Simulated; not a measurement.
# Mn4O8Ag4, PBE +U: a self-consistent calculation at fixed positions

Program: an electronic-structure code (development build), plane waves with its own PAW datasets. The cell is a known structure type with other elements put in, at an estimated volume. It was generated, and needn't be a real material.

## Input

Lengths are in Å, energies in eV and positions fractional. Keys for the starting density, mixing and convergence are left out.

```yaml
crystal:
  lattice:
    - [3.0368102, 5.25990683, 0.0]
    - [-1.5184051, 2.62995341, 0.0]
    - [0.0, 0.0, 12.38607008]
  atoms:
    - { symbol: Mn, position: [0.0, 0.0, 0.0], spin: 4.5 }
    - { symbol: Mn, position: [0.5, 0.0, 0.0], spin: 4.5 }
    - { symbol: Mn, position: [0.0, 0.0, 0.5], spin: 4.5 }
    - { symbol: Mn, position: [0.5, 0.0, 0.5], spin: 4.5 }
    - { symbol: O, position: [0.16665, 0.3334, 0.0833] }
    - { symbol: O, position: [0.66665, 0.3334, 0.0833] }
    - { symbol: O, position: [0.3333, 0.6667, 0.5833] }
    - { symbol: O, position: [0.8333, 0.6667, 0.5833] }
    - { symbol: O, position: [0.16665, 0.3334, 0.4167] }
    - { symbol: O, position: [0.66665, 0.3334, 0.4167] }
    - { symbol: O, position: [0.33335, 0.6667, 0.9167] }
    - { symbol: O, position: [0.83335, 0.6667, 0.9167] }
    - { symbol: Ag, position: [0.16665, 0.3334, 0.25] }
    - { symbol: Ag, position: [0.66665, 0.3334, 0.25] }
    - { symbol: Ag, position: [0.3333, 0.6667, 0.75] }
    - { symbol: Ag, position: [0.8333, 0.6667, 0.75] }
kpoints:
  mp_grid: { grid: [4, 7, 2], shift: [0.5, 0.0, 0.0] }
magnetization:
  spin_polarized: true
scf:
  occupations: { method: fermi_dirac, width: 0.0348 }
hamiltonian:
  pseudopotentials: { kind: paw }
  xc: pbe
  hubbard:
    projectors: all-electron-ortho-atomic
    sites: [{ species: Mn, l: d, u_eff: 2.66 }]
basis:
  ecutwfc: 420
```

## Result

- Free energy: -50489.5360 eV per cell, -3155.5960 eV per atom (its zero depends on the PAW datasets)
- Energy extrapolated to zero smearing: -50489.5232 eV per cell
- Valence electrons: 184
- k-points at the start of the run: 28
- Spin: collinear
- Total spin moment of the cell: about 15.9 μB

Electrons near each atom are the smooth valence density's integral over a sphere (radii in Å: Mn 1.40, O 0.95, Ag 1.40). The spheres may overlap, only waves up to 11 Å⁻¹ are summed, and the values aren't ionic charges. The spin moments are the program's own, from other spheres that don't overlap.

| Atom | Electrons | Spin moment, μB |
|---|---|---|
| Mn 1 | 14.80 | 3.56 |
| Mn 2 | 14.80 | 3.56 |
| Mn 3 | 14.79 | 3.56 |
| Mn 4 | 14.79 | 3.56 |
| O 5 | 5.70 | -0.06 |
| O 6 | 5.70 | -0.06 |
| O 7 | 5.70 | -0.06 |
| O 8 | 5.70 | -0.06 |
| O 9 | 5.70 | -0.06 |
| O 10 | 5.70 | -0.06 |
| O 11 | 5.70 | -0.06 |
| O 12 | 5.70 | -0.06 |
| Ag 13 | 18.15 | -0.02 |
| Ag 14 | 18.15 | -0.02 |
| Ag 15 | 18.15 | -0.02 |
| Ag 16 | 18.15 | -0.02 |

Long-wave Fourier components of the smooth valence density, as its integral over the cell times exp(-iG·r), in electrons:

| h k l | d, Å | Re | Im |
|---|---|---|---|
| 0 0 2 | 6.193 | 8.05 | 0.00 |
| 0 0 4 | 3.096 | 75.4 | 0.00 |
| 2 0 0 | 2.630 | -1.14 | -0.01 |
| 0 1 0 | 2.630 | -1.14 | 0.01 |
| 2 1 0 | 2.630 | -1.12 | 0.00 |
| 2 0 1 | 2.573 | -52.2 | -0.01 |
| 2 0 -1 | 2.573 | 52.2 | 0.02 |
| 0 1 1 | 2.573 | -52.2 | 0.02 |
| 0 1 -1 | 2.573 | 52.2 | -0.02 |
| 2 1 1 | 2.573 | 52.2 | 0.00 |
| 2 1 -1 | 2.573 | -52.2 | 0.00 |
| 2 0 2 | 2.421 | 48.9 | 0.01 |
| 2 0 -2 | 2.421 | 48.9 | 0.00 |
| 0 1 2 | 2.421 | 48.9 | 0.00 |

This state isn't known to be the ground state.
